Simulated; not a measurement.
# B4Fe4Ho2, r2SCAN +U: a self-consistent calculation at fixed positions

Program: an electronic-structure code (development build), plane waves with its own PAW datasets. The cell matches entry 1510689 of the Crystallography Open Database, at 0.992 times its volume per atom.

## Input

Lengths are in Å, energies in eV and positions fractional. Keys for the starting density, mixing and convergence are left out.

```yaml
crystal:
  lattice:
    - [0.0, 0.0, 9.39838624]
    - [3.51704067, 0.0, 0.0]
    - [0.0, 3.51704067, 0.0]
  atoms:
    - { symbol: B, position: [0.375, 0.0, 0.0] }
    - { symbol: B, position: [0.875, 0.5, 0.5] }
    - { symbol: B, position: [0.125, 0.5, 0.5] }
    - { symbol: B, position: [0.625, 0.0, 0.0] }
    - { symbol: Fe, position: [0.25, 0.0, 0.5], spin: 4.0 }
    - { symbol: Fe, position: [0.75, 0.5, 0.0], spin: -4.0 }
    - { symbol: Fe, position: [0.25, 0.5, 0.0], spin: 4.0 }
    - { symbol: Fe, position: [0.75, 0.0, 0.5], spin: -4.0 }
    - { symbol: Ho, position: [0.0, 0.0, 0.0], spin: 4.0 }
    - { symbol: Ho, position: [0.5, 0.5, 0.5], spin: -4.0 }
kpoints:
  mp_grid: { grid: [2, 5, 5], shift: [0.5, 0.5, 0.5] }
magnetization:
  spin_polarized: true
scf:
  occupations: { method: methfessel_paxton, width: 0.2589 }
hamiltonian:
  pseudopotentials: { kind: paw }
  xc: r2scan
  hubbard:
    projectors: all-electron-ortho-atomic
    sites:
      - { species: Fe, l: d, u_eff: 6.12 }
      - { species: Ho, l: f, u_eff: 3.7 }
basis:
  ecutwfc: 500
```

## Result

- Free energy: -41220.6034 eV per cell, -4122.0603 eV per atom (its zero depends on the PAW datasets)
- Energy extrapolated to zero smearing: -41220.6085 eV per cell
- Valence electrons: 118
- k-points at the start of the run: 25 (the crystal's symmetry wasn't imposed)
- Spin: collinear
- Total spin moment of the cell: about 0.0 μB

Electrons near each atom are the smooth valence density's integral over a sphere (radii in Å: B 1.15, Fe 1.40, Ho 1.40). The spheres may overlap, only waves up to 11 Å⁻¹ are summed, and the values aren't ionic charges. The spin moments are the program's own, from other spheres that don't overlap.

| Atom | Electrons | Spin moment, μB |
|---|---|---|
| B 1 | 2.99 | -0.22 |
| B 2 | 2.99 | 0.22 |
| B 3 | 2.99 | -0.23 |
| B 4 | 2.99 | 0.23 |
| Fe 5 | 16.23 | 3.08 |
| Fe 6 | 16.23 | -3.08 |
| Fe 7 | 16.32 | 2.82 |
| Fe 8 | 16.32 | -2.82 |
| Ho 9 | 18.98 | 4.05 |
| Ho 10 | 18.98 | -4.05 |

Long-wave Fourier components of the smooth valence density, as its integral over the cell times exp(-iG·r), in electrons:

| h k l | d, Å | Re | Im |
|---|---|---|---|
| 2 0 0 | 4.699 | -20.9 | 0.01 |
| 0 0 1 | 3.517 | 0.00 | -0.05 |
| 1 0 1 | 3.294 | 24.0 | -0.14 |
| 1 0 -1 | 3.294 | 24.0 | -0.14 |
| 1 1 0 | 3.294 | 24.0 | 0.16 |
| 1 -1 0 | 3.294 | 24.0 | 0.16 |
| 2 0 1 | 2.816 | 0.02 | 0.05 |
| 2 0 -1 | 2.816 | -0.02 | -0.05 |
| 0 1 1 | 2.487 | -13.3 | 0.00 |
| 0 1 -1 | 2.487 | -13.3 | 0.00 |
| 4 0 0 | 2.350 | 56.9 | -0.03 |
| 3 0 1 | 2.339 | 24.3 | 0.01 |
| 3 0 -1 | 2.339 | 24.3 | 0.01 |
| 3 1 0 | 2.339 | 24.3 | -0.03 |

A later search on this cell and these settings reached a lower state, so the state above isn't the ground state. An open f shell has many self-consistent states, and a run often ends in a higher one.
